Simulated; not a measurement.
# H3CaNi, HSE06: a self-consistent calculation at fixed positions

Program: an electronic-structure code (development build), plane waves with its own PAW datasets. The cell matches entry 1528847 of the Crystallography Open Database, at 1.019 times its volume per atom.

## Input

Lengths are in Å, energies in eV and positions fractional. Keys for the starting density, mixing and convergence are left out.

```yaml
crystal:
  lattice:
    - [3.572873, 0.0, 0.0]
    - [0.0, 3.572873, 0.0]
    - [0.0, 0.0, 3.572873]
  atoms:
    - { symbol: H, position: [0.5, 0.0, 0.0] }
    - { symbol: H, position: [0.0, 0.5, 0.0] }
    - { symbol: H, position: [0.0, 0.0, 0.5] }
    - { symbol: Ca, position: [0.5, 0.5, 0.5] }
    - { symbol: Ni, position: [0.0, 0.0, 0.0] }
kpoints:
  mp_grid: { grid: [3, 3, 3], shift: [0, 0, 0] }
magnetization:
  spin_polarized: false
scf:
  occupations: { method: gaussian, width: 0.0294 }
hamiltonian:
  pseudopotentials: { kind: paw }
  xc: hse06
basis:
  ecutwfc: 420
```

## Result

The hybrid ran on the mesh above. Its free energy and density were then corrected to a 5×5×5 mesh, by adding the change that a PBE run showed between the two meshes.

- Free energy: -7705.2290 eV per cell, -1541.0458 eV per atom (its zero depends on the PAW datasets)
- Valence electrons: 31
- k-points at the start of the run: 4
- Spin: not polarised

Electrons near each atom are the smooth valence density's integral over a sphere (radii in Å: H 0.66, Ca 1.40, Ni 1.38). The spheres may overlap, only waves up to 11 Å⁻¹ are summed, and the values aren't ionic charges.

| Atom | Electrons |
|---|---|
| H 1 | 0.67 |
| H 2 | 0.67 |
| H 3 | 0.67 |
| Ca 4 | 8.52 |
| Ni 5 | 17.92 |

Long-wave Fourier components of the smooth valence density, as its integral over the cell times exp(-iG·r), in electrons:

| h k l | d, Å | Re | Im |
|---|---|---|---|
| 0 0 1 | 3.573 | 9.14 | 0.00 |
| 0 1 0 | 3.573 | 9.14 | 0.00 |
| 1 0 0 | 3.573 | 9.14 | 0.00 |
| 0 1 1 | 2.526 | 16.6 | 0.00 |
| 0 1 -1 | 2.526 | 16.6 | 0.00 |
| 1 0 1 | 2.526 | 16.6 | 0.00 |
| 1 0 -1 | 2.526 | 16.6 | 0.00 |
| 1 1 0 | 2.526 | 16.6 | 0.00 |
| 1 -1 0 | 2.526 | 16.6 | 0.00 |
| 1 1 1 | 2.063 | 5.63 | 0.00 |
| 1 1 -1 | 2.063 | 5.63 | 0.00 |
| 1 -1 1 | 2.063 | 5.63 | 0.00 |
| 1 -1 -1 | 2.063 | 5.63 | 0.00 |
| 0 0 2 | 1.786 | 13.5 | 0.00 |

This state isn't known to be the ground state.
